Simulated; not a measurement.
# O5Ti2Hg2, PBE: a self-consistent calculation at fixed positions

Program: an electronic-structure code (development build), plane waves with its own PAW datasets. The cell is a crystal's, with a point defect. It was generated, and needn't be a real material.

## Input

Lengths are in Å, energies in eV and positions fractional. Keys for the starting density, mixing and convergence are left out.

```yaml
crystal:
  lattice:
    - [2.654824, 4.600946, -0.003923]
    - [-2.659945, 4.603902, -0.004669]
    - [-2.657609, 1.531434, 4.479541]
  atoms:
    - { symbol: O, position: [0.654836, 0.125792, 0.747154] }
    - { symbol: O, position: [0.263637, 0.894688, 0.748829] }
    - { symbol: O, position: [0.735035, 0.089372, 0.280321] }
    - { symbol: O, position: [0.317492, 0.915051, 0.251608] }
    - { symbol: O, position: [0.165178, 0.533636, 0.229605] }
    - { symbol: Ti, position: [0.998379, 0.00474, 0.00537] }
    - { symbol: Ti, position: [0.482745, 0.01651, 0.497339] }
    - { symbol: Hg, position: [0.223463, 0.531806, 0.712767] }
    - { symbol: Hg, position: [0.729358, 0.520238, 0.223461] }
kpoints:
  mp_grid: { grid: [4, 5, 4], shift: [0.0, 0.0, 0.5] }
magnetization:
  spin_polarized: false
scf:
  occupations: { method: fermi_dirac }
  lower_state_search: "off"
hamiltonian:
  pseudopotentials: { kind: paw }
  xc: pbe
basis:
  ecutwfc: 420
```

## Result

- Free energy: -35464.8814 eV per cell, -3940.5424 eV per atom (its zero depends on the PAW datasets)
- Energy extrapolated to zero smearing: -35464.8446 eV per cell
- Valence electrons: 94
- k-points at the start of the run: 40
- Spin: not polarised

Electrons near each atom are the smooth valence density's integral over a sphere (radii in Å: O 0.95, Ti 1.40, Hg 1.40). The spheres may overlap, only waves up to 11 Å⁻¹ are summed, and the values aren't ionic charges.

| Atom | Electrons |
|---|---|
| O 1 | 5.71 |
| O 2 | 5.73 |
| O 3 | 5.73 |
| O 4 | 5.73 |
| O 5 | 5.72 |
| Ti 6 | 11.95 |
| Ti 7 | 11.81 |
| Hg 8 | 18.65 |
| Hg 9 | 18.57 |

Long-wave Fourier components of the smooth valence density, as its integral over the cell times exp(-iG·r), in electrons:

| h k l | d, Å | Re | Im |
|---|---|---|---|
| 0 0 1 | 4.481 | -1.53 | -5.77 |
| 1 1 0 | 4.357 | 5.60 | 5.07 |
| 0 1 1 | 4.355 | -0.19 | 4.92 |
| 1 0 0 | 4.352 | -2.66 | -5.83 |
| 0 1 0 | 3.801 | -0.98 | 4.10 |
| 1 0 -1 | 3.798 | -8.93 | 4.35 |
| 1 1 1 | 3.794 | -9.33 | -3.48 |
| 1 1 -1 | 2.717 | 32.1 | -7.05 |
| 0 1 2 | 2.713 | 27.1 | 6.00 |
| 1 0 1 | 2.713 | 32.4 | 4.57 |
| 1 2 1 | 2.659 | 28.6 | -0.46 |
| 1 -1 -1 | 2.657 | 29.4 | 2.31 |
| 2 1 0 | 2.656 | 22.6 | 5.95 |
| 0 1 -1 | 2.323 | -0.90 | -2.01 |

This state isn't known to be the ground state.
